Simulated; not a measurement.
# Ge2Zr2Se2, BLYP: a self-consistent calculation at fixed positions

Program: an electronic-structure code (development build), plane waves with its own PAW datasets. The cell is a known structure type with other elements put in, at an estimated volume. It was generated, and needn't be a real material.

## Input

Lengths are in Å, energies in eV and positions fractional. Keys for the starting density, mixing and convergence are left out.

```yaml
crystal:
  lattice:
    - [3.749326, 0.0, 0.0]
    - [0.0, 3.749326, 0.0]
    - [0.0, 0.0, 8.308755]
  atoms:
    - { symbol: Ge, position: [0.0, 0.0, 0.0] }
    - { symbol: Ge, position: [0.5, 0.5, 0.0] }
    - { symbol: Zr, position: [0.0, 0.5, 0.277] }
    - { symbol: Zr, position: [0.5, 0.0, 0.723] }
    - { symbol: Se, position: [0.0, 0.5, 0.622] }
    - { symbol: Se, position: [0.5, 0.0, 0.378] }
kpoints:
  mp_grid: { grid: [5, 5, 2], shift: [0.0, 0.0, 0.5] }
magnetization:
  spin_polarized: false
scf:
  occupations: { method: fermi_dirac, width: 0.0196 }
  lower_state_search: "off"
hamiltonian:
  pseudopotentials: { kind: paw }
  xc: blyp
basis:
  ecutwfc: 420
```

## Result

- Free energy: -27969.0168 eV per cell, -4661.5028 eV per atom (its zero depends on the PAW datasets)
- Energy extrapolated to zero smearing: -27969.0123 eV per cell
- Valence electrons: 84
- k-points at the start of the run: 6
- Spin: not polarised

Electrons near each atom are the smooth valence density's integral over a sphere (radii in Å: Ge 1.40, Zr 1.40, Se 1.40). The spheres may overlap, only waves up to 11 Å⁻¹ are summed, and the values aren't ionic charges.

| Atom | Electrons |
|---|---|
| Ge 1 | 13.15 |
| Ge 2 | 13.15 |
| Zr 3 | 10.01 |
| Zr 4 | 10.01 |
| Se 5 | 15.29 |
| Se 6 | 15.29 |

Long-wave Fourier components of the smooth valence density, as its integral over the cell times exp(-iG·r), in electrons:

| h k l | d, Å | Re | Im |
|---|---|---|---|
| 0 0 1 | 8.309 | 1.06 | 0.00 |
| 0 0 2 | 4.154 | 8.52 | 0.00 |
| 0 1 1 | 3.417 | 0.00 | -3.00 |
| 0 1 -1 | 3.417 | 0.00 | 3.00 |
| 1 0 1 | 3.417 | 0.00 | 3.00 |
| 1 0 -1 | 3.417 | 0.00 | -3.00 |
| 0 1 2 | 2.783 | 0.00 | 17.3 |
| 0 1 -2 | 2.783 | 0.00 | -17.3 |
| 1 0 2 | 2.783 | 0.00 | -17.3 |
| 1 0 -2 | 2.783 | 0.00 | 17.3 |
| 0 0 3 | 2.770 | 37.2 | 0.00 |
| 1 1 0 | 2.651 | -12.1 | 0.00 |
| 1 -1 0 | 2.651 | -12.1 | 0.00 |
| 1 1 1 | 2.526 | 33.0 | 0.00 |

This state isn't known to be the ground state.
